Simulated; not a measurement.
# S4N4C4Ca2, r2SCAN: a self-consistent calculation at fixed positions

Program: an electronic-structure code (development build), plane waves with its own PAW datasets. The cell is strained, with displaced atoms. It was generated, and needn't be a real material.

## Input

Lengths are in Å, energies in eV and positions fractional. Keys for the starting density, mixing and convergence are left out.

```yaml
crystal:
  lattice:
    - [4.919427, 3.325386, 0.007282]
    - [4.847329, -3.217452, 0.002193]
    - [0.106649, -0.004971, -7.925088]
  atoms:
    - { symbol: S, position: [0.74126, 0.853727, 0.325375] }
    - { symbol: S, position: [0.149634, 0.26155, 0.177622] }
    - { symbol: S, position: [0.262623, 0.146491, 0.666762] }
    - { symbol: S, position: [0.852219, 0.742367, 0.823265] }
    - { symbol: "N", position: [0.766534, 0.351452, 0.551807] }
    - { symbol: "N", position: [0.664351, 0.2336, 0.948067] }
    - { symbol: "N", position: [0.232705, 0.659317, 0.447772] }
    - { symbol: "N", position: [0.342818, 0.765422, 0.051646] }
    - { symbol: C, position: [0.9688, 0.258879, 0.608096] }
    - { symbol: C, position: [0.745072, 0.022801, 0.894803] }
    - { symbol: C, position: [0.020233, 0.75367, 0.39592] }
    - { symbol: C, position: [0.250233, 0.981768, 0.103536] }
    - { symbol: Ca, position: [0.592459, 0.414665, 0.254487] }
    - { symbol: Ca, position: [0.411313, 0.599472, 0.749223] }
kpoints:
  mp_grid: { grid: [4, 4, 3], shift: [0.5, 0.5, 0.5] }
magnetization:
  spin_polarized: false
scf:
  occupations: { method: fermi_dirac }
  lower_state_search: "off"
hamiltonian:
  pseudopotentials: { kind: paw }
  xc: r2scan
basis:
  ecutwfc: 500
```

## Result

- Free energy: -9819.1515 eV per cell, -701.3680 eV per atom (its zero depends on the PAW datasets)
- Energy extrapolated to zero smearing: -9819.1515 eV per cell
- Valence electrons: 80
- k-points at the start of the run: 24
- Spin: not polarised

Electrons near each atom are the smooth valence density's integral over a sphere (radii in Å: S 1.32, N 1.02, C 1.06, Ca 1.40). The spheres may overlap, only waves up to 11 Å⁻¹ are summed, and the values aren't ionic charges.

| Atom | Electrons |
|---|---|
| S 1 | 5.66 |
| S 2 | 5.68 |
| S 3 | 5.58 |
| S 4 | 5.70 |
| N 5 | 5.29 |
| N 6 | 5.26 |
| N 7 | 5.20 |
| N 8 | 5.21 |
| C 9 | 4.65 |
| C 10 | 4.71 |
| C 11 | 4.58 |
| C 12 | 4.61 |
| Ca 13 | 8.29 |
| Ca 14 | 8.29 |

Long-wave Fourier components of the smooth valence density, as the integral over the cell of the density times exp(-iG·r), in electrons:

| h k l | d, Å | Re | Im |
|---|---|---|---|
| 0 0 1 | 7.925 | -0.59 | -0.03 |
| 1 0 0 | 5.491 | -5.85 | 0.43 |
| 0 1 0 | 5.380 | -5.87 | 0.69 |
| 1 1 0 | 4.882 | 15.5 | -0.97 |
| 1 0 1 | 4.526 | -7.33 | -0.10 |
| 1 0 -1 | 4.501 | -6.97 | 0.16 |
| 0 1 1 | 4.468 | 7.18 | 0.18 |
| 0 1 -1 | 4.434 | 8.08 | -0.21 |
| 1 1 1 | 4.180 | 0.37 | 0.20 |
| 1 1 -1 | 4.134 | -0.15 | 0.08 |
| 0 0 2 | 3.963 | -6.17 | 0.18 |
| 1 -1 0 | 3.271 | -0.26 | -0.03 |
| 1 0 2 | 3.222 | -5.38 | -0.39 |
| 1 0 -2 | 3.204 | 18.3 | -0.15 |

This state isn't known to be the ground state.
